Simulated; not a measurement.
# S4Ta2Na2, r2SCAN: a self-consistent calculation at fixed positions

Program: an electronic-structure code (development build), plane waves with its own PAW datasets. The cell is a known structure type with other elements put in, at an estimated volume. It was generated, and needn't be a real material.

## Input

Lengths are in Å, energies in eV and positions fractional. Keys for the starting density, mixing and convergence are left out.

```yaml
crystal:
  lattice:
    - [1.675495, 2.902041, 0.0]
    - [-1.675495, 2.902041, 0.0]
    - [0.0, 0.0, 14.455249]
  atoms:
    - { symbol: S, position: [0.3333, 0.3334, 0.142] }
    - { symbol: S, position: [0.6666, 0.6667, 0.642] }
    - { symbol: S, position: [0.3333, 0.3334, 0.358] }
    - { symbol: S, position: [0.6667, 0.6667, 0.858] }
    - { symbol: Ta, position: [0.0, 0.0, 0.25] }
    - { symbol: Ta, position: [0.0, 0.0, 0.75] }
    - { symbol: Na, position: [0.0, 0.0, 0.0] }
    - { symbol: Na, position: [0.0, 0.0, 0.5] }
kpoints:
  mp_grid: { grid: [6, 6, 2], shift: [0.0, 0.0, 0.0] }
magnetization:
  spin_polarized: false
scf:
  occupations: { method: gaussian, width: 0.0207 }
  lower_state_search: "off"
hamiltonian:
  pseudopotentials: { kind: paw }
  xc: r2scan
basis:
  ecutwfc: 500
```

## Result

- Free energy: -26500.0512 eV per cell, -3312.5064 eV per atom (its zero depends on the PAW datasets)
- Energy extrapolated to zero smearing: -26500.0512 eV per cell
- Valence electrons: 68
- k-points at the start of the run: 26
- Spin: not polarised

Electrons near each atom are the smooth valence density's integral over a sphere (radii in Å: S 1.32, Ta 1.40, Na 1.40). The spheres may overlap, only waves up to 11 Å⁻¹ are summed, and the values aren't ionic charges.

| Atom | Electrons |
|---|---|
| S 1 | 5.60 |
| S 2 | 5.60 |
| S 3 | 5.60 |
| S 4 | 5.60 |
| Ta 5 | 11.32 |
| Ta 6 | 11.32 |
| Na 7 | 8.35 |
| Na 8 | 8.35 |

Long-wave Fourier components of the smooth valence density, as its integral over the cell times exp(-iG·r), in electrons:

| h k l | d, Å | Re | Im |
|---|---|---|---|
| 0 0 2 | 7.228 | -10.5 | 0.00 |
| 0 0 4 | 3.614 | 17.4 | 0.00 |
| 0 1 0 | 2.902 | 20.7 | 0.00 |
| 1 0 0 | 2.902 | 20.7 | 0.00 |
| 1 1 0 | 2.902 | 20.7 | 0.00 |
| 0 1 1 | 2.845 | -6.44 | 0.00 |
| 0 1 -1 | 2.845 | 6.44 | 0.00 |
| 1 0 1 | 2.845 | -6.44 | 0.00 |
| 1 0 -1 | 2.845 | 6.45 | 0.00 |
| 1 1 1 | 2.845 | 6.44 | 0.00 |
| 1 1 -1 | 2.845 | -6.45 | 0.00 |
| 0 1 2 | 2.693 | 2.25 | 0.00 |
| 0 1 -2 | 2.693 | 2.25 | 0.00 |
| 1 0 2 | 2.693 | 2.25 | 0.00 |

This state isn't known to be the ground state.
